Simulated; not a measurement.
# Br8Ca4Ga4Li4S8, a composed functional: a self-consistent calculation at fixed positions

Program: an electronic-structure code (development build), plane waves with its own PAW datasets. The cell is a stack of two films. It was generated, and needn't be a real material.

## Input

Lengths are in Å, energies in eV and positions fractional. Keys for the starting density, mixing and convergence are left out.

```yaml
crystal:
  lattice:
    - [6.586952, -0.02717, -0.070334]
    - [-0.028407, 6.830205, 0.285329]
    - [-0.193648, 0.751382, 18.162464]
  atoms:
    - { symbol: Br, position: [0.590082, 0.766166, 0.067197] }
    - { symbol: Br, position: [0.599648, 0.770478, 0.327456] }
    - { symbol: Br, position: [0.046912, 0.095915, 0.062284] }
    - { symbol: Br, position: [0.068174, 0.11632, 0.322951] }
    - { symbol: Br, position: [0.103446, 0.632497, 0.19652] }
    - { symbol: Br, position: [0.135078, 0.621739, 0.45959] }
    - { symbol: Br, position: [0.540039, 0.293167, 0.185696] }
    - { symbol: Br, position: [0.594757, 0.24274, 0.451572] }
    - { symbol: Ca, position: [0.344377, 0.449978, 0.064012] }
    - { symbol: Ca, position: [0.351049, 0.426582, 0.313339] }
    - { symbol: Ca, position: [0.852499, 0.908427, 0.188818] }
    - { symbol: Ca, position: [0.815665, 0.948998, 0.442967] }
    - { symbol: Ga, position: [0.670944, 0.91144, 0.916228] }
    - { symbol: Ga, position: [0.175266, 0.79047, 0.596713] }
    - { symbol: Ga, position: [0.164031, 0.263318, 0.710589] }
    - { symbol: Ga, position: [0.68492, 0.441062, 0.80933] }
    - { symbol: Li, position: [0.179064, 0.258481, 0.912567] }
    - { symbol: Li, position: [0.679597, 0.434936, 0.598887] }
    - { symbol: Li, position: [0.664002, 0.926896, 0.709447] }
    - { symbol: Li, position: [0.194564, 0.74967, 0.802455] }
    - { symbol: S, position: [0.044195, 0.922005, 0.915456] }
    - { symbol: S, position: [0.586225, 0.775734, 0.599855] }
    - { symbol: S, position: [0.535644, 0.26785, 0.701919] }
    - { symbol: S, position: [0.048337, 0.402712, 0.809126] }
    - { symbol: S, position: [0.587884, 0.745241, 0.80864] }
    - { symbol: S, position: [0.054452, 0.936914, 0.68807] }
    - { symbol: S, position: [0.048814, 0.443196, 0.600053] }
    - { symbol: S, position: [0.596604, 0.276503, 0.901404] }
kpoints:
  mp_grid: { grid: [3, 3, 1], shift: [0.0, 0.5, 0.5] }
magnetization:
  spin_polarized: false
scf:
  occupations: { method: fermi_dirac }
  lower_state_search: "off"
hamiltonian:
  pseudopotentials: { kind: paw }
  xc: { exchange: r2scan, correlation: pbesol }
basis:
  ecutwfc: 500
```

## Result

- Free energy: -53002.2708 eV per cell, -1892.9382 eV per atom (its zero depends on the PAW datasets)
- Energy extrapolated to zero smearing: -53002.2468 eV per cell
- Valence electrons: 208
- k-points at the start of the run: 5
- Spin: not polarised

Electrons near each atom are the smooth valence density's integral over a sphere (radii in Å: Br 1.40, Ca 1.40, Ga 1.40, Li 1.40, S 1.32). The spheres may overlap, only waves up to 11 Å⁻¹ are summed, and the values aren't ionic charges.

| Atom | Electrons |
|---|---|
| Br 1 | 6.14 |
| Br 2 | 6.16 |
| Br 3 | 6.14 |
| Br 4 | 6.16 |
| Br 5 | 6.23 |
| Br 6 | 6.10 |
| Br 7 | 6.18 |
| Br 8 | 6.20 |
| Ca 9 | 8.31 |
| Ca 10 | 8.30 |
| Ca 11 | 8.37 |
| Ca 12 | 8.39 |
| Ga 13 | 11.66 |
| Ga 14 | 11.80 |
| Ga 15 | 12.03 |
| Ga 16 | 12.42 |
| Li 17 | 2.77 |
| Li 18 | 2.77 |
| Li 19 | 3.02 |
| Li 20 | 2.59 |
| S 21 | 5.24 |
| S 22 | 5.19 |
| S 23 | 5.31 |
| S 24 | 5.46 |
| S 25 | 5.46 |
| S 26 | 5.41 |
| S 27 | 5.31 |
| S 28 | 5.50 |

Long-wave Fourier components of the smooth valence density, as its integral over the cell times exp(-iG·r), in electrons:

| h k l | d, Å | Re | Im |
|---|---|---|---|
| 0 0 1 | 18.112 | 0.74 | 23.0 |
| 0 0 2 | 9.056 | -17.7 | 0.61 |
| 0 1 0 | 6.812 | 1.00 | 3.62 |
| 1 0 0 | 6.586 | 0.34 | 3.57 |
| 0 1 1 | 6.558 | 9.14 | -10.5 |
| 1 0 -1 | 6.231 | -9.47 | 9.67 |
| 0 1 -1 | 6.209 | -3.81 | -1.86 |
| 1 0 1 | 6.148 | -14.2 | 15.2 |
| 0 0 3 | 6.037 | -1.94 | -0.17 |
| 0 1 2 | 5.675 | 22.5 | 20.1 |
| 1 0 -2 | 5.380 | 24.2 | 17.1 |
| 1 0 2 | 5.274 | -27.5 | -9.14 |
| 0 1 -2 | 5.239 | 6.86 | 12.9 |
| 1 -1 0 | 4.752 | 28.8 | 17.0 |

This state isn't known to be the ground state.
